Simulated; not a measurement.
# CrS2Pt, B3LYP: a self-consistent calculation at fixed positions

Program: an electronic-structure code (development build), plane waves with its own PAW datasets. The cell is a known structure type with other elements put in, at an estimated volume. It was generated, and needn't be a real material.

## Input

Lengths are in Å, energies in eV and positions fractional. Keys for the starting density, mixing and convergence are left out.

```yaml
crystal:
  lattice:
    - [3.40445482, 0.0, 0.0]
    - [-1.70222741, 2.94834935, 0.0]
    - [-1.70222741, 0.98278278, 6.6641315]
  atoms:
    - { symbol: Cr, position: [0.0, 0.0, 0.0], spin: 3.0 }
    - { symbol: S, position: [0.73, 0.27, 0.19] }
    - { symbol: S, position: [0.274, 0.726, 0.822] }
    - { symbol: Pt, position: [0.155, 0.845, 0.465] }
kpoints:
  mp_grid: { grid: [6, 6, 3], shift: [0, 0, 0] }
magnetization:
  spin_polarized: true
scf:
  occupations: { method: fermi_dirac, width: 0.0151 }
hamiltonian:
  pseudopotentials: { kind: paw }
  xc: b3lyp
basis:
  ecutwfc: 420
```

## Result

- Free energy: -17734.6365 eV per cell, -4433.6591 eV per atom (its zero depends on the PAW datasets)
- Energy extrapolated to zero smearing: -17734.6364 eV per cell
- Valence electrons: 44
- k-points at the start of the run: 34
- Spin: collinear
- Total spin moment of the cell: about 2.0 μB

Electrons near each atom are the smooth valence density's integral over a sphere (radii in Å: Cr 1.40, S 1.32, Pt 1.40). The spheres may overlap, only waves up to 11 Å⁻¹ are summed, and the values aren't ionic charges. The spin moments are the program's own, from other spheres that don't overlap.

| Atom | Electrons | Spin moment, μB |
|---|---|---|
| Cr 1 | 13.83 | 2.58 |
| S 2 | 5.59 | -0.13 |
| S 3 | 5.66 | -0.11 |
| Pt 4 | 16.77 | -0.57 |

Long-wave Fourier components of the smooth valence density, as its integral over the cell times exp(-iG·r), in electrons:

| h k l | d, Å | Re | Im |
|---|---|---|---|
| 0 0 1 | 6.664 | 1.02 | -3.62 |
| 0 0 2 | 3.332 | 16.7 | 5.35 |
| 0 1 0 | 2.917 | 14.4 | 8.71 |
| 1 0 0 | 2.917 | 14.4 | -8.71 |
| 1 -1 -1 | 2.917 | 14.4 | 8.71 |
| 0 1 1 | 2.828 | 0.71 | -9.40 |
| 1 0 -1 | 2.828 | 0.71 | 9.40 |
| 1 -1 0 | 2.828 | 0.70 | -9.40 |
| 0 1 -1 | 2.539 | 4.85 | -6.10 |
| 1 0 1 | 2.539 | 4.85 | 6.10 |
| 1 -1 -2 | 2.539 | 4.86 | -6.10 |
| 0 1 2 | 2.373 | 7.08 | 8.39 |
| 1 0 -2 | 2.373 | 7.08 | -8.39 |
| 1 -1 1 | 2.373 | 7.08 | 8.40 |

This state isn't known to be the ground state. A hybrid can settle in a wrong state on a partly filled d or f shell, so these values are doubtful.
